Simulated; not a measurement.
# Tl2Tm2, PBE: a self-consistent calculation at fixed positions

Program: an electronic-structure code (development build), plane waves with its own PAW datasets. The cell matches entry 2310451 of the Crystallography Open Database, at 1.044 times its volume per atom.

## Input

Lengths are in Å, energies in eV and positions fractional. Keys for the starting density, mixing and convergence are left out.

```yaml
crystal:
  lattice:
    - [3.72343082, 0.0, 3.72343082]
    - [0.0, 3.72343082, 0.0]
    - [3.72343082, 0.0, -3.72343082]
  atoms:
    - { symbol: Tl, position: [0.0, 0.0, 0.0] }
    - { symbol: Tl, position: [0.5, 0.0, 0.5] }
    - { symbol: Tm, position: [0.0, 0.5, 0.5], spin: 2.0 }
    - { symbol: Tm, position: [0.5, 0.5, 0.0], spin: 2.0 }
kpoints:
  mp_grid: { grid: [4, 5, 4], shift: [0.5, 0.0, 0.5] }
magnetization:
  spin_polarized: true
scf:
  occupations: { method: gaussian, width: 0.0427 }
hamiltonian:
  pseudopotentials: { kind: paw }
  xc: pbe
basis:
  ecutwfc: 420
```

## Result

- Free energy: -48712.8949 eV per cell, -12178.2237 eV per atom (its zero depends on the PAW datasets)
- Energy extrapolated to zero smearing: -48712.8897 eV per cell
- Valence electrons: 72
- k-points at the start of the run: 9
- Spin: collinear
- Total spin moment of the cell: about 2.8 μB

Electrons near each atom are the smooth valence density's integral over a sphere (radii in Å: Tl 1.40, Tm 1.40). The spheres may overlap, only waves up to 11 Å⁻¹ are summed, and the values aren't ionic charges. The spin moments are the program's own, from other spheres that don't overlap.

| Atom | Electrons | Spin moment, μB |
|---|---|---|
| Tl 1 | 11.48 | 0.02 |
| Tl 2 | 11.48 | 0.02 |
| Tm 3 | 20.90 | 1.31 |
| Tm 4 | 20.90 | 1.31 |

Long-wave Fourier components of the smooth valence density, as its integral over the cell times exp(-iG·r), in electrons:

| h k l | d, Å | Re | Im |
|---|---|---|---|
| 0 1 0 | 3.723 | -18.1 | 0.00 |
| 1 0 1 | 3.723 | -18.1 | 0.00 |
| 1 0 -1 | 3.723 | -18.1 | 0.00 |
| 0 0 2 | 2.633 | 40.8 | 0.00 |
| 1 1 1 | 2.633 | 40.8 | 0.00 |
| 1 1 -1 | 2.633 | 40.8 | 0.00 |
| 1 -1 1 | 2.633 | 40.8 | 0.00 |
| 1 -1 -1 | 2.633 | 40.8 | 0.00 |
| 2 0 0 | 2.633 | 40.8 | 0.00 |
| 0 1 2 | 2.150 | -16.6 | 0.00 |
| 0 1 -2 | 2.150 | -16.6 | 0.00 |
| 2 1 0 | 2.150 | -16.6 | 0.00 |
| 2 -1 0 | 2.150 | -16.6 | 0.00 |
| 0 2 0 | 1.862 | 28.2 | 0.00 |

This state isn't known to be the ground state. An open f shell has many self-consistent states, and a run often ends in a higher one.
